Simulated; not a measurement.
# Tl4Ca2O8, LDA: a self-consistent calculation at fixed positions

Program: an electronic-structure code (development build), plane waves with its own PAW datasets. The cell matches entry 1000379 of the Crystallography Open Database, at 0.981 times its volume per atom.

## Input

Lengths are in Å, energies in eV and positions fractional. Keys for the starting density, mixing and convergence are left out.

```yaml
crystal:
  lattice:
    - [3.304127, 0.0, 0.0]
    - [1.652063, -5.47558, 0.0]
    - [0.0, 0.0, -10.41165]
  atoms:
    - { symbol: Tl, position: [0.3652, 0.2696, 0.9275] }
    - { symbol: Tl, position: [0.6348, 0.7304, 0.4275] }
    - { symbol: Tl, position: [0.6348, 0.7304, 0.0725] }
    - { symbol: Tl, position: [0.3652, 0.2696, 0.5725] }
    - { symbol: Ca, position: [0.1076, 0.7848, 0.75] }
    - { symbol: Ca, position: [0.8924, 0.2152, 0.25] }
    - { symbol: O, position: [0.287, 0.426, 0.372] }
    - { symbol: O, position: [0.713, 0.574, 0.872] }
    - { symbol: O, position: [0.713, 0.574, 0.628] }
    - { symbol: O, position: [0.287, 0.426, 0.128] }
    - { symbol: O, position: [0.0, 0.0, 0.0] }
    - { symbol: O, position: [0.0, 0.0, 0.5] }
    - { symbol: O, position: [0.461, 0.078, 0.75] }
    - { symbol: O, position: [0.539, 0.922, 0.25] }
kpoints:
  mp_grid: { grid: [6, 4, 2], shift: [0.5, 0.0, 0.0] }
magnetization:
  spin_polarized: false
scf:
  occupations: { method: fermi_dirac }
  lower_state_search: "off"
hamiltonian:
  pseudopotentials: { kind: paw }
  xc: lda
basis:
  ecutwfc: 420
```

## Result

- Free energy: -52572.9434 eV per cell, -3755.2102 eV per atom (its zero depends on the PAW datasets)
- Energy extrapolated to zero smearing: -52572.9359 eV per cell
- Valence electrons: 120
- k-points at the start of the run: 24
- Spin: not polarised

Electrons near each atom are the smooth valence density's integral over a sphere (radii in Å: Tl 1.40, Ca 1.40, O 0.95). The spheres may overlap, only waves up to 11 Å⁻¹ are summed, and the values aren't ionic charges.

| Atom | Electrons |
|---|---|
| Tl 1 | 11.34 |
| Tl 2 | 11.34 |
| Tl 3 | 11.34 |
| Tl 4 | 11.34 |
| Ca 5 | 8.68 |
| Ca 6 | 8.68 |
| O 7 | 5.54 |
| O 8 | 5.54 |
| O 9 | 5.54 |
| O 10 | 5.54 |
| O 11 | 5.55 |
| O 12 | 5.55 |
| O 13 | 5.63 |
| O 14 | 5.63 |

Long-wave Fourier components of the smooth valence density, as its integral over the cell times exp(-iG·r), in electrons:

| h k l | d, Å | Re | Im |
|---|---|---|---|
| 0 1 0 | 5.476 | -0.53 | 0.00 |
| 0 0 2 | 5.206 | 8.23 | 0.00 |
| 0 1 1 | 4.846 | 0.26 | 0.00 |
| 0 1 -1 | 4.846 | -0.26 | 0.00 |
| 0 1 2 | 3.773 | -3.65 | 0.00 |
| 0 1 -2 | 3.773 | -3.65 | 0.00 |
| 1 0 0 | 3.163 | -13.9 | 0.00 |
| 1 1 0 | 3.163 | -13.9 | 0.00 |
| 1 0 1 | 3.027 | 5.78 | 0.00 |
| 1 0 -1 | 3.027 | -5.78 | 0.00 |
| 1 1 1 | 3.027 | -5.78 | 0.00 |
| 1 1 -1 | 3.027 | 5.78 | 0.00 |
| 0 1 3 | 2.931 | 27.5 | 0.00 |
| 0 1 -3 | 2.931 | -27.5 | 0.00 |

This state isn't known to be the ground state.
